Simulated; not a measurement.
# S2Sr4O8, PBE: a self-consistent calculation at fixed positions

Program: an electronic-structure code (development build), plane waves with its own PAW datasets. The cell is a known structure type with other elements put in, then strained and with its atoms displaced. It was generated, and needn't be a real material.

## Input

Lengths are in Å, energies in eV and positions fractional. Keys for the starting density, mixing and convergence are left out.

```yaml
crystal:
  lattice:
    - [-3.044605, -0.2797, 5.120416]
    - [3.30074, -0.033601, 5.274097]
    - [3.431182, 6.690978, -0.120619]
  atoms:
    - { symbol: S, position: [0.12902, 0.124509, 0.247899] }
    - { symbol: S, position: [0.878084, 0.87246, 0.749205] }
    - { symbol: Sr, position: [0.429683, 0.442855, 0.248851] }
    - { symbol: Sr, position: [0.815771, 0.814221, 0.252263] }
    - { symbol: Sr, position: [0.562397, 0.562701, 0.750634] }
    - { symbol: Sr, position: [0.18392, 0.187599, 0.744182] }
    - { symbol: O, position: [0.291287, 0.136177, 0.113436] }
    - { symbol: O, position: [0.130936, 0.29522, 0.390054] }
    - { symbol: O, position: [0.256, 0.819256, 0.389648] }
    - { symbol: O, position: [0.811737, 0.257265, 0.108236] }
    - { symbol: O, position: [0.713668, 0.864841, 0.889086] }
    - { symbol: O, position: [0.865278, 0.703178, 0.612392] }
    - { symbol: O, position: [0.742305, 0.188264, 0.609164] }
    - { symbol: O, position: [0.179577, 0.749389, 0.884625] }
kpoints:
  mp_grid: { grid: [4, 4, 3], shift: [0.0, 0.5, 0.0] }
magnetization:
  spin_polarized: false
scf:
  occupations: { method: fermi_dirac }
  lower_state_search: "off"
hamiltonian:
  pseudopotentials: { kind: paw }
  xc: pbe
basis:
  ecutwfc: 420
```

## Result

- Free energy: -20521.2351 eV per cell, -1465.8025 eV per atom (its zero depends on the PAW datasets)
- Energy extrapolated to zero smearing: -20521.1351 eV per cell
- Valence electrons: 100
- k-points at the start of the run: 24
- Spin: not polarised

Electrons near each atom are the smooth valence density's integral over a sphere (radii in Å: S 1.32, Sr 1.40, O 0.95). The spheres may overlap, only waves up to 11 Å⁻¹ are summed, and the values aren't ionic charges.

| Atom | Electrons |
|---|---|
| S 1 | 8.12 |
| S 2 | 8.27 |
| Sr 3 | 8.13 |
| Sr 4 | 8.15 |
| Sr 5 | 8.13 |
| Sr 6 | 8.15 |
| O 7 | 5.81 |
| O 8 | 5.74 |
| O 9 | 5.81 |
| O 10 | 5.88 |
| O 11 | 5.78 |
| O 12 | 5.76 |
| O 13 | 5.77 |
| O 14 | 5.96 |

Long-wave Fourier components of the smooth valence density, as its integral over the cell times exp(-iG·r), in electrons:

| h k l | d, Å | Re | Im |
|---|---|---|---|
| 0 0 1 | 6.543 | -0.58 | 0.16 |
| 1 1 0 | 5.185 | 0.06 | 0.02 |
| 0 1 1 | 5.162 | -6.46 | 0.01 |
| 1 0 -1 | 5.072 | 6.96 | 0.08 |
| 0 1 0 | 5.028 | 6.12 | 0.07 |
| 1 0 0 | 4.735 | 6.90 | -0.13 |
| 1 1 -1 | 4.195 | 0.93 | 0.17 |
| 1 1 1 | 3.945 | -0.43 | 0.73 |
| 1 0 -2 | 3.539 | -13.0 | 0.49 |
| 0 1 2 | 3.487 | -14.0 | -0.42 |
| 0 1 -1 | 3.365 | 12.9 | 0.20 |
| 0 0 2 | 3.272 | -19.0 | -0.34 |
| 1 0 1 | 3.210 | -13.0 | 0.55 |
| 1 -1 -1 | 3.162 | -0.13 | -0.20 |

This state isn't known to be the ground state.
